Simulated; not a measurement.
# Pd12Hf4, PBE: a self-consistent calculation at fixed positions

Program: an electronic-structure code (development build), plane waves with its own PAW datasets. The cell is strained, with displaced atoms. It was generated, and needn't be a real material.

## Input

Lengths are in Å, energies in eV and positions fractional. Keys for the starting density, mixing and convergence are left out.

```yaml
crystal:
  lattice:
    - [2.786354, 4.834318, -0.046015]
    - [-2.70605, 4.787955, 0.005985]
    - [-0.085431, -0.037969, 9.18326]
  atoms:
    - { symbol: Pd, position: [0.498981, 0.520038, 0.00542] }
    - { symbol: Pd, position: [0.501838, 0.981428, 0.506423] }
    - { symbol: Pd, position: [0.01303, 0.486824, 9.6e-05] }
    - { symbol: Pd, position: [0.500392, 0.478432, 0.498187] }
    - { symbol: Pd, position: [0.49334, 0.016235, 0.996983] }
    - { symbol: Pd, position: [0.008786, 0.501097, 0.510931] }
    - { symbol: Pd, position: [0.841273, 0.831437, 0.25375] }
    - { symbol: Pd, position: [0.177383, 0.66516, 0.751533] }
    - { symbol: Pd, position: [0.338523, 0.835348, 0.242918] }
    - { symbol: Pd, position: [0.1658, 0.159974, 0.754539] }
    - { symbol: Pd, position: [0.828162, 0.351366, 0.240627] }
    - { symbol: Pd, position: [0.662456, 0.17199, 0.754144] }
    - { symbol: Hf, position: [0.328531, 0.341386, 0.249245] }
    - { symbol: Hf, position: [0.664892, 0.676268, 0.748727] }
    - { symbol: Hf, position: [0.978684, 0.019372, 0.995145] }
    - { symbol: Hf, position: [0.001787, 0.001696, 0.502984] }
kpoints:
  mp_grid: { grid: [4, 4, 2], shift: [0.5, 0.0, 0.0] }
magnetization:
  spin_polarized: false
scf:
  occupations: { method: fermi_dirac }
  lower_state_search: "off"
hamiltonian:
  pseudopotentials: { kind: paw }
  xc: pbe
basis:
  ecutwfc: 420
```

## Result

- Free energy: -146572.2106 eV per cell, -9160.7632 eV per atom (its zero depends on the PAW datasets)
- Energy extrapolated to zero smearing: -146572.1715 eV per cell
- Valence electrons: 320
- k-points at the start of the run: 16
- Spin: not polarised

Electrons near each atom are the smooth valence density's integral over a sphere (radii in Å: Pd 1.40, Hf 1.40). The spheres may overlap, only waves up to 11 Å⁻¹ are summed, and the values aren't ionic charges.

| Atom | Electrons |
|---|---|
| Pd 1 | 17.60 |
| Pd 2 | 17.56 |
| Pd 3 | 17.59 |
| Pd 4 | 17.55 |
| Pd 5 | 17.59 |
| Pd 6 | 17.56 |
| Pd 7 | 17.53 |
| Pd 8 | 17.57 |
| Pd 9 | 17.55 |
| Pd 10 | 17.62 |
| Pd 11 | 17.56 |
| Pd 12 | 17.60 |
| Hf 13 | 24.10 |
| Hf 14 | 24.13 |
| Hf 15 | 24.15 |
| Hf 16 | 24.08 |

Long-wave Fourier components of the smooth valence density, as its integral over the cell times exp(-iG·r), in electrons:

| h k l | d, Å | Re | Im |
|---|---|---|---|
| 0 0 1 | 9.182 | 2.42 | 2.65 |
| 1 1 0 | 4.811 | 6.40 | -0.47 |
| 1 0 0 | 4.804 | 5.47 | -0.88 |
| 0 1 0 | 4.735 | 5.47 | -1.78 |
| 0 0 2 | 4.591 | -0.06 | -3.85 |
| 1 0 -1 | 4.292 | 10.5 | 1.14 |
| 1 1 -1 | 4.275 | -10.2 | -2.60 |
| 1 1 1 | 4.247 | 11.8 | -2.92 |
| 0 1 1 | 4.229 | -10.3 | 0.66 |
| 1 0 1 | 4.221 | -10.8 | 1.39 |
| 0 1 -1 | 4.188 | 10.1 | -9.04 |
| 1 0 -2 | 3.353 | 18.3 | 0.65 |
| 1 1 -2 | 3.335 | 21.2 | -0.48 |
| 0 1 2 | 3.316 | 19.5 | -1.63 |

This state isn't known to be the ground state.
